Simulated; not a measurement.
# Y2Cl2, r2SCAN0: a self-consistent calculation at fixed positions

Program: an electronic-structure code (development build), plane waves with its own PAW datasets. The cell is a crystal's, with a point defect. It was generated, and needn't be a real material.

## Input

Lengths are in Å, energies in eV and positions fractional. Keys for the starting density, mixing and convergence are left out.

```yaml
crystal:
  lattice:
    - [3.762669, -0.054744, 0.01431]
    - [-1.928744, 3.288057, -0.01728]
    - [0.066596, -2.202373, 9.395259]
  atoms:
    - { symbol: "Y", position: [0.429904, 0.826995, 0.158981] }
    - { symbol: Cl, position: [0.603159, 0.230803, 0.814639] }
    - { symbol: "Y", position: [0.16211, 0.383189, 0.637977] }
    - { symbol: Cl, position: [0.79815, 0.579462, 0.326248] }
kpoints:
  mp_grid: { grid: [4, 4, 1], shift: [0, 0, 0] }
magnetization:
  spin_polarized: false
scf:
  occupations: { method: cold, width: 0.03 }
hamiltonian:
  pseudopotentials: { kind: paw }
  xc: r2scan0
basis:
  ecutwfc: 500
```

## Result

The hybrid ran on the mesh above. Its free energy and density were then corrected to a 6×6×2 mesh, by adding the change that an r2SCAN run showed between the two meshes.

- Free energy: -9889.9430 eV per cell, -2472.4857 eV per atom (its zero depends on the PAW datasets)
- Valence electrons: 36
- k-points at the start of the run: 10
- Spin: not polarised

Electrons near each atom are the smooth valence density's integral over a sphere (radii in Å: Y 1.40, Cl 1.28). The spheres may overlap, only waves up to 11 Å⁻¹ are summed, and the values aren't ionic charges.

| Atom | Electrons |
|---|---|
| Y 1 | 8.77 |
| Cl 2 | 6.30 |
| Y 3 | 8.77 |
| Cl 4 | 6.34 |

Long-wave Fourier components of the smooth valence density, as its integral over the cell times exp(-iG·r), in electrons:

| h k l | d, Å | Re | Im |
|---|---|---|---|
| 0 0 1 | 9.388 | -1.45 | -0.56 |
| 0 0 2 | 4.694 | -11.2 | -6.71 |
| 1 -1 0 | 3.274 | -5.16 | 2.16 |
| 0 1 -1 | 3.240 | -6.04 | 4.43 |
| 1 -1 1 | 3.220 | -6.37 | 0.35 |
| 1 0 0 | 3.198 | -3.74 | -0.99 |
| 0 1 0 | 3.171 | -4.22 | -0.78 |
| 1 0 -1 | 3.135 | -8.47 | -1.69 |
| 0 0 3 | 3.129 | -0.58 | 1.37 |
| 1 -1 -1 | 2.977 | -2.05 | -2.16 |
| 0 1 -2 | 2.965 | -0.72 | 0.84 |
| 1 0 1 | 2.930 | -3.23 | 3.17 |
| 1 -1 2 | 2.859 | 14.6 | 2.71 |
| 0 1 1 | 2.814 | 15.3 | 0.31 |

This state isn't known to be the ground state.
